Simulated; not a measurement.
# Co2F4, r2SCAN +U: a self-consistent calculation at fixed positions

Program: an electronic-structure code (development build), plane waves with its own PAW datasets. The cell is a known structure type with other elements put in, at an estimated volume. It was generated, and needn't be a real material.

## Input

Lengths are in Å, energies in eV and positions fractional. Keys for the starting density, mixing and convergence are left out.

```yaml
crystal:
  lattice:
    - [4.85504985, 0.0, 0.0]
    - [0.0, 4.85504985, 0.0]
    - [0.0, 0.0, 3.19147516]
  atoms:
    - { symbol: Co, position: [0.0, 0.0, 0.0], spin: 3.0 }
    - { symbol: Co, position: [0.5, 0.5, 0.5], spin: -3.0 }
    - { symbol: F, position: [0.304, 0.304, 0.0] }
    - { symbol: F, position: [0.696, 0.696, 0.0] }
    - { symbol: F, position: [0.804, 0.196, 0.5] }
    - { symbol: F, position: [0.196, 0.804, 0.5] }
kpoints:
  mp_grid: { grid: [4, 4, 6], shift: [0.0, 0.0, 0.5] }
magnetization:
  spin_polarized: true
scf:
  occupations: { method: fermi_dirac, width: 0.0247 }
hamiltonian:
  pseudopotentials: { kind: paw }
  xc: r2scan
  hubbard:
    projectors: all-electron-ortho-atomic
    sites: [{ species: Co, l: d, u_eff: 4.46 }]
basis:
  ecutwfc: 500
```

## Result

- Free energy: -13503.0022 eV per cell, -2250.5004 eV per atom (its zero depends on the PAW datasets)
- Energy extrapolated to zero smearing: -13503.0022 eV per cell
- Valence electrons: 62
- k-points at the start of the run: 48 (the crystal's symmetry wasn't imposed)
- Spin: collinear
- Total spin moment of the cell: about 0.0 μB

Electrons near each atom are the smooth valence density's integral over a sphere (radii in Å: Co 1.39, F 0.96). The spheres may overlap, only waves up to 11 Å⁻¹ are summed, and the values aren't ionic charges. The spin moments are the program's own, from other spheres that don't overlap.

| Atom | Electrons | Spin moment, μB |
|---|---|---|
| Co 1 | 16.13 | 2.69 |
| Co 2 | 16.13 | -2.69 |
| F 3 | 6.77 | -0.02 |
| F 4 | 6.77 | -0.02 |
| F 5 | 6.77 | 0.02 |
| F 6 | 6.77 | 0.02 |

Long-wave Fourier components of the smooth valence density, as its integral over the cell times exp(-iG·r), in electrons:

| h k l | d, Å | Re | Im |
|---|---|---|---|
| 1 1 0 | 3.433 | 28.8 | 0.00 |
| 1 -1 0 | 3.433 | 28.8 | 0.00 |
| 0 1 1 | 2.667 | 16.4 | 0.00 |
| 0 1 -1 | 2.667 | 16.4 | 0.00 |
| 1 0 1 | 2.667 | 16.4 | 0.00 |
| 1 0 -1 | 2.667 | 16.4 | 0.00 |
| 0 2 0 | 2.428 | 7.22 | 0.00 |
| 2 0 0 | 2.428 | 7.22 | 0.00 |
| 1 1 1 | 2.337 | -16.5 | 0.00 |
| 1 1 -1 | 2.337 | -16.5 | 0.00 |
| 1 -1 1 | 2.337 | 16.5 | 0.00 |
| 1 -1 -1 | 2.337 | 16.5 | 0.00 |
| 1 2 0 | 2.171 | 10.3 | 0.00 |
| 1 -2 0 | 2.171 | -10.3 | 0.00 |

This state isn't known to be the ground state.
